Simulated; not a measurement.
# Pb4Co2Te2O12, r2SCAN: a self-consistent calculation at fixed positions

Program: an electronic-structure code (development build), plane waves with its own PAW datasets. The cell is a slab in vacuum. It was generated, and needn't be a real material.

## Input

Lengths are in Å, energies in eV and positions fractional. Keys for the starting density, mixing and convergence are left out.

```yaml
crystal:
  lattice:
    - [5.549148, 0.0, 0.0]
    - [0.053519, -5.725093, 0.0]
    - [0.0, 0.0, 22.307867]
  atoms:
    - { symbol: Pb, position: [0.37156, 0.882372, 0.125342] }
    - { symbol: Pb, position: [0.921581, 0.357718, 0.311457] }
    - { symbol: Pb, position: [0.934177, 0.341862, 0.141721] }
    - { symbol: Pb, position: [0.371304, 0.859732, 0.311975] }
    - { symbol: Co, position: [0.882736, 0.875024, 0.051164], spin: 3.0 }
    - { symbol: Co, position: [0.428133, 0.350702, 0.232926], spin: -3.0 }
    - { symbol: Te, position: [0.392634, 0.353471, 0.047913] }
    - { symbol: Te, position: [0.883944, 0.917167, 0.222493] }
    - { symbol: O, position: [0.905132, 0.87817, 0.144772] }
    - { symbol: O, position: [0.440383, 0.352376, 0.307787] }
    - { symbol: O, position: [0.641086, 0.13499, 0.049935] }
    - { symbol: O, position: [0.167778, 0.612385, 0.220548] }
    - { symbol: O, position: [0.430103, 0.385602, 0.129753] }
    - { symbol: O, position: [0.905291, 0.860412, 0.310639] }
    - { symbol: O, position: [0.16049, 0.632802, 0.052241] }
    - { symbol: O, position: [0.664864, 0.160476, 0.218307] }
    - { symbol: O, position: [0.134218, 0.119314, 0.032766] }
    - { symbol: O, position: [0.674529, 0.626906, 0.236043] }
    - { symbol: O, position: [0.597566, 0.618749, 0.043853] }
    - { symbol: O, position: [0.126027, 0.114, 0.230761] }
kpoints:
  mp_grid: { grid: [3, 3, 1], shift: [0.5, 0.5, 0.0] }
magnetization:
  spin_polarized: true
scf:
  occupations: { method: fermi_dirac }
hamiltonian:
  pseudopotentials: { kind: paw }
  xc: r2scan
basis:
  ecutwfc: 500
```

## Result

- Free energy: -78743.1492 eV per cell, -3937.1575 eV per atom (its zero depends on the PAW datasets)
- Energy extrapolated to zero smearing: -78743.0838 eV per cell
- Valence electrons: 194
- k-points at the start of the run: 5
- Spin: collinear
- Total spin moment of the cell: about -0.8 μB

Electrons near each atom are the smooth valence density's integral over a sphere (radii in Å: Pb 1.40, Co 1.39, Te 1.40, O 0.95). The spheres may overlap, only waves up to 11 Å⁻¹ are summed, and the values aren't ionic charges. The spin moments are the program's own, from other spheres that don't overlap.

| Atom | Electrons | Spin moment, μB |
|---|---|---|
| Pb 1 | 11.81 | 0.00 |
| Pb 2 | 11.74 | 0.00 |
| Pb 3 | 11.79 | 0.00 |
| Pb 4 | 11.71 | 0.00 |
| Co 5 | 16.30 | 2.45 |
| Co 6 | 17.78 | -2.33 |
| Te 7 | 15.09 | -0.02 |
| Te 8 | 15.73 | -0.01 |
| O 9 | 5.91 | -0.01 |
| O 10 | 5.70 | -0.25 |
| O 11 | 5.79 | 0.01 |
| O 12 | 5.60 | -0.05 |
| O 13 | 5.78 | -0.01 |
| O 14 | 5.64 | -0.05 |
| O 15 | 5.66 | 0.03 |
| O 16 | 5.95 | -0.05 |
| O 17 | 5.64 | -0.03 |
| O 18 | 5.66 | -0.02 |
| O 19 | 5.70 | 0.02 |
| O 20 | 5.90 | -0.03 |

Long-wave Fourier components of the smooth valence density, as its integral over the cell times exp(-iG·r), in electrons:

| h k l | d, Å | Re | Im |
|---|---|---|---|
| 0 0 1 | 22.308 | 73.6 | -139 |
| 0 0 2 | 11.154 | -39.4 | -57.7 |
| 0 0 3 | 7.436 | 14.9 | 1.49 |
| 0 1 0 | 5.725 | 6.27 | -8.15 |
| 0 0 4 | 5.577 | 30.1 | -45.4 |
| 1 0 0 | 5.549 | 0.50 | -0.87 |
| 0 1 1 | 5.545 | -2.81 | -4.32 |
| 0 1 -1 | 5.545 | 12.6 | 2.17 |
| 1 0 1 | 5.385 | 0.21 | -1.46 |
| 1 0 -1 | 5.385 | -0.65 | 0.28 |
| 0 1 2 | 5.093 | 0.74 | 3.04 |
| 0 1 -2 | 5.093 | 3.52 | 12.2 |
| 1 0 2 | 4.968 | -0.04 | -3.50 |
| 1 0 -2 | 4.968 | -1.78 | -1.37 |

A later search on this cell and these settings reached a state 4.3 meV per atom lower, so the state above isn't the ground state.
